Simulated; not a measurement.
# Nd2Mg4, PBE +U: a self-consistent calculation at fixed positions

Program: an electronic-structure code (development build), plane waves with its own PAW datasets. The cell matches entry 1523878 of the Crystallography Open Database, at 0.981 times its volume per atom.

## Input

Lengths are in Å, energies in eV and positions fractional. Keys for the starting density, mixing and convergence are left out.

```yaml
crystal:
  lattice:
    - [0.0, 4.30390921, 4.30390921]
    - [4.30390921, 0.0, 4.30390921]
    - [4.30390921, 4.30390921, 0.0]
  atoms:
    - { symbol: Nd, position: [0.0, 0.0, 0.0], spin: 3.0 }
    - { symbol: Nd, position: [0.25, 0.25, 0.25], spin: 3.0 }
    - { symbol: Mg, position: [0.625, 0.625, 0.625], spin: 0.0 }
    - { symbol: Mg, position: [0.125, 0.625, 0.625], spin: 0.0 }
    - { symbol: Mg, position: [0.625, 0.625, 0.125], spin: 0.0 }
    - { symbol: Mg, position: [0.625, 0.125, 0.625], spin: 0.0 }
kpoints:
  mp_grid: { grid: [4, 4, 4], shift: [0.0, 0.0, 0.0] }
magnetization:
  spin_polarized: true
scf:
  occupations: { method: fermi_dirac }
hamiltonian:
  pseudopotentials: { kind: paw }
  xc: pbe
  hubbard:
    projectors: all-electron-ortho-atomic
    sites: [{ species: Nd, l: f, u_eff: 4.87 }]
basis:
  ecutwfc: 420
```

## Result

- Free energy: -22356.4923 eV per cell, -3726.0820 eV per atom (its zero depends on the PAW datasets)
- Energy extrapolated to zero smearing: -22356.3816 eV per cell
- Valence electrons: 68
- k-points at the start of the run: 36 (the crystal's symmetry wasn't imposed)
- Spin: collinear
- Total spin moment of the cell: about 7.5 μB

Electrons near each atom are the smooth valence density's integral over a sphere (radii in Å: Nd 1.40, Mg 1.40). The spheres may overlap, only waves up to 11 Å⁻¹ are summed, and the values aren't ionic charges. The spin moments are the program's own, from other spheres that don't overlap.

| Atom | Electrons | Spin moment, μB |
|---|---|---|
| Nd 1 | 11.43 | 3.37 |
| Nd 2 | 11.43 | 3.37 |
| Mg 3 | 8.96 | 0.02 |
| Mg 4 | 8.96 | 0.02 |
| Mg 5 | 8.96 | 0.02 |
| Mg 6 | 8.96 | 0.02 |

Long-wave Fourier components of the smooth valence density, as its integral over the cell times exp(-iG·r), in electrons:

| h k l | d, Å | Re | Im |
|---|---|---|---|
| 0 0 1 | 4.970 | -1.93 | 1.93 |
| 0 1 0 | 4.970 | -1.93 | 1.93 |
| 1 0 0 | 4.970 | -1.93 | 1.93 |
| 1 1 1 | 4.970 | -1.93 | -1.93 |
| 0 1 -1 | 3.043 | 13.1 | 0.00 |
| 1 0 -1 | 3.043 | 13.1 | 0.00 |
| 1 1 2 | 3.043 | 13.1 | 0.00 |
| 1 -1 0 | 3.043 | 13.1 | 0.00 |
| 1 2 1 | 3.043 | 13.1 | 0.00 |
| 2 1 1 | 3.043 | 13.1 | 0.00 |
| 0 1 2 | 2.595 | 14.7 | 14.7 |
| 0 2 1 | 2.595 | 14.7 | 14.7 |
| 1 0 2 | 2.595 | 14.7 | 14.7 |
| 1 1 -1 | 2.595 | 14.7 | -14.7 |

This state isn't known to be the ground state. An open f shell has many self-consistent states, and a run often ends in a higher one.
